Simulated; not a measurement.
# As2Li6, HSE06: a self-consistent calculation at fixed positions

Program: an electronic-structure code (development build), plane waves with its own PAW datasets. The cell is a known structure type with other elements put in, at an estimated volume. It was generated, and needn't be a real material.

## Input

Lengths are in Å, energies in eV and positions fractional. Keys for the starting density, mixing and convergence are left out.

```yaml
crystal:
  lattice:
    - [4.396139, 0.0, 0.0]
    - [-2.19807, 3.807169, 0.0]
    - [0.0, 0.0, 7.771936]
  atoms:
    - { symbol: As, position: [0.3333, 0.6667, 0.25] }
    - { symbol: As, position: [0.6666, 0.3333, 0.75] }
    - { symbol: Li, position: [0.0, 0.0, 0.25] }
    - { symbol: Li, position: [0.0, 0.0, 0.75] }
    - { symbol: Li, position: [0.3333, 0.6667, 0.583] }
    - { symbol: Li, position: [0.6666, 0.3333, 0.083] }
    - { symbol: Li, position: [0.3333, 0.6667, 0.917] }
    - { symbol: Li, position: [0.6667, 0.3334, 0.417] }
kpoints:
  mp_grid: { grid: [3, 3, 2], shift: [0, 0, 0] }
magnetization:
  spin_polarized: false
scf:
  occupations: { method: fermi_dirac }
hamiltonian:
  pseudopotentials: { kind: paw }
  xc: hse06
basis:
  ecutwfc: 420
```

## Result

The hybrid ran on the mesh above. Its free energy and density were then corrected to a 5×5×3 mesh, by adding the change that a PBE run showed between the two meshes.

- Free energy: -10949.3332 eV per cell, -1368.6667 eV per atom (its zero depends on the PAW datasets)
- Valence electrons: 48
- k-points at the start of the run: 10
- Spin: not polarised

Electrons near each atom are the smooth valence density's integral over a sphere (radii in Å: As 1.40, Li 1.40). The spheres may overlap, only waves up to 11 Å⁻¹ are summed, and the values aren't ionic charges.

| Atom | Electrons |
|---|---|
| As 1 | 14.14 |
| As 2 | 14.14 |
| Li 3 | 2.84 |
| Li 4 | 2.84 |
| Li 5 | 2.68 |
| Li 6 | 2.68 |
| Li 7 | 2.68 |
| Li 8 | 2.68 |

Long-wave Fourier components of the smooth valence density, as its integral over the cell times exp(-iG·r), in electrons:

| h k l | d, Å | Re | Im |
|---|---|---|---|
| 0 0 2 | 3.886 | -23.7 | 0.00 |
| 0 1 0 | 3.807 | -11.7 | 0.00 |
| 1 -1 0 | 3.807 | -11.7 | -0.01 |
| 1 0 0 | 3.807 | -11.7 | 0.00 |
| 0 1 1 | 3.419 | 15.6 | 0.00 |
| 0 1 -1 | 3.419 | -15.6 | 0.00 |
| 1 -1 1 | 3.419 | 15.6 | 0.00 |
| 1 -1 -1 | 3.419 | -15.6 | 0.00 |
| 1 0 1 | 3.419 | -15.6 | -0.01 |
| 1 0 -1 | 3.419 | 15.6 | 0.00 |
| 0 1 2 | 2.720 | 4.03 | 0.00 |
| 0 1 -2 | 2.720 | 4.03 | 0.00 |
| 1 -1 2 | 2.720 | 4.04 | 0.00 |
| 1 -1 -2 | 2.720 | 4.04 | 0.00 |

This state isn't known to be the ground state.
